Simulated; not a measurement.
# Ir4Nd2, PBEsol: a self-consistent calculation at fixed positions

Program: an electronic-structure code (development build), plane waves with its own PAW datasets. The cell is a known structure type with other elements put in, then strained and with its atoms displaced. It was generated, and needn't be a real material.

## Input

Lengths are in Å, energies in eV and positions fractional. Keys for the starting density, mixing and convergence are left out.

```yaml
crystal:
  lattice:
    - [0.023456, 3.83597, 3.812722]
    - [3.8773, -0.007333, 3.843511]
    - [3.852125, 3.841584, 0.017841]
  atoms:
    - { symbol: Ir, position: [0.599844, 0.601869, 0.649332] }
    - { symbol: Ir, position: [0.089718, 0.643443, 0.654857] }
    - { symbol: Ir, position: [0.653088, 0.63155, 0.078458] }
    - { symbol: Ir, position: [0.624812, 0.147554, 0.658936] }
    - { symbol: Nd, position: [0.029163, 0.055087, 0.953481] }
    - { symbol: Nd, position: [0.298805, 0.234037, 0.242062] }
kpoints:
  mp_grid: { grid: [4, 4, 4], shift: [0.5, 0.5, 0.0] }
magnetization:
  spin_polarized: false
scf:
  occupations: { method: fermi_dirac }
  lower_state_search: "off"
hamiltonian:
  pseudopotentials: { kind: paw }
  xc: pbesol
basis:
  ecutwfc: 420
```

## Result

- Free energy: -61667.5269 eV per cell, -10277.9211 eV per atom (its zero depends on the PAW datasets)
- Energy extrapolated to zero smearing: -61667.0304 eV per cell
- Valence electrons: 96
- k-points at the start of the run: 32
- Spin: not polarised

Electrons near each atom are the smooth valence density's integral over a sphere (radii in Å: Ir 1.40, Nd 1.40). The spheres may overlap, only waves up to 11 Å⁻¹ are summed, and the values aren't ionic charges.

| Atom | Electrons |
|---|---|
| Ir 1 | 16.17 |
| Ir 2 | 16.21 |
| Ir 3 | 16.22 |
| Ir 4 | 16.20 |
| Nd 5 | 11.71 |
| Nd 6 | 11.67 |

Long-wave Fourier components of the smooth valence density, as the integral over the cell of the density times exp(-iG·r), in electrons:

| h k l | d, Å | Re | Im |
|---|---|---|---|
| 0 1 0 | 4.456 | -9.79 | 4.53 |
| 1 1 1 | 4.445 | -12.0 | -6.22 |
| 0 0 1 | 4.417 | -1.06 | 19.5 |
| 1 0 0 | 4.409 | -9.86 | 9.87 |
| 0 1 1 | 3.853 | -2.42 | -2.35 |
| 1 0 1 | 3.842 | -4.10 | 3.30 |
| 1 1 0 | 3.819 | 0.44 | -1.91 |
| 1 2 1 | 2.730 | 11.6 | -3.27 |
| 1 -1 0 | 2.721 | 11.2 | -6.72 |
| 1 1 2 | 2.720 | 10.1 | -10.7 |
| 0 1 -1 | 2.713 | 10.1 | 2.44 |
| 2 1 1 | 2.704 | 9.98 | -12.8 |
| 1 0 -1 | 2.695 | 11.1 | 0.52 |
| 0 2 1 | 2.330 | 17.2 | 6.91 |

This state isn't known to be the ground state. Spin polarisation was switched off, and a magnetic state may lie much lower.
